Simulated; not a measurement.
# NaZn4As3, a composed functional: a self-consistent calculation at fixed positions

Program: an electronic-structure code (development build), plane waves with its own PAW datasets. The cell is a known structure type with other elements put in, at an estimated volume, with no exact symmetry. It was generated, and needn't be a real material.

## Input

Lengths are in Å, energies in eV and positions fractional. Keys for the starting density, mixing and convergence are left out.

```yaml
crystal:
  lattice:
    - [2.02939133, 3.67917848, -0.04892695]
    - [-2.07666497, 3.70647167, -0.08026849]
    - [0.0980951, -2.65783941, 11.58568487]
  atoms:
    - { symbol: Na, position: [0.502125, 0.503236, 0.499294] }
    - { symbol: Zn, position: [0.095904, 0.097005, 0.278908] }
    - { symbol: Zn, position: [0.918979, 0.900119, 0.724241] }
    - { symbol: Zn, position: [0.296926, 0.302975, 0.899797] }
    - { symbol: Zn, position: [0.704731, 0.687094, 0.097503] }
    - { symbol: As, position: [0.224657, 0.213685, 0.676936] }
    - { symbol: As, position: [0.771602, 0.783511, 0.321343] }
    - { symbol: As, position: [0.997814, 0.984807, 0.003778] }
kpoints:
  mp_grid: { grid: [5, 5, 2], shift: [0.0, 0.5, 0.5] }
magnetization:
  spin_polarized: false
scf:
  occupations: { method: fermi_dirac }
  lower_state_search: "off"
hamiltonian:
  pseudopotentials: { kind: paw }
  xc: { exchange: { b88: 0.73, pbe: 0.27 }, correlation: lyp }
basis:
  ecutwfc: 420
```

## Result

- Free energy: -29386.8598 eV per cell, -3673.3575 eV per atom (its zero depends on the PAW datasets)
- Energy extrapolated to zero smearing: -29386.8531 eV per cell
- Valence electrons: 102
- k-points at the start of the run: 25
- Spin: not polarised

Electrons near each atom are the smooth valence density's integral over a sphere (radii in Å: Na 1.40, Zn 1.40, As 1.40). The spheres may overlap, only waves up to 11 Å⁻¹ are summed, and the values aren't ionic charges.

| Atom | Electrons |
|---|---|
| Na 1 | 8.21 |
| Zn 2 | 11.31 |
| Zn 3 | 11.28 |
| Zn 4 | 11.13 |
| Zn 5 | 11.15 |
| As 6 | 14.21 |
| As 7 | 14.23 |
| As 8 | 14.13 |

Long-wave Fourier components of the smooth valence density, as its integral over the cell times exp(-iG·r), in electrons:

| h k l | d, Å | Re | Im |
|---|---|---|---|
| 0 0 1 | 11.537 | 8.01 | -0.26 |
| 0 0 2 | 5.768 | -8.40 | -0.22 |
| 0 0 3 | 3.845 | 31.1 | -0.98 |
| 1 1 -1 | 3.683 | 16.4 | 1.29 |
| 1 1 0 | 3.585 | -10.3 | -0.09 |
| 0 1 0 | 3.577 | 17.4 | 1.21 |
| 0 1 -1 | 3.552 | -11.0 | 0.89 |
| 1 0 0 | 3.549 | 17.7 | -0.40 |
| 1 0 -1 | 3.498 | -10.6 | 0.10 |
| 1 1 -2 | 3.438 | 30.3 | 1.87 |
| 0 1 1 | 3.295 | 26.2 | 1.09 |
| 1 0 1 | 3.295 | 29.2 | 0.82 |
| 0 1 -2 | 3.238 | -17.2 | 0.96 |
| 1 1 1 | 3.211 | -15.3 | 1.73 |

This state isn't known to be the ground state.
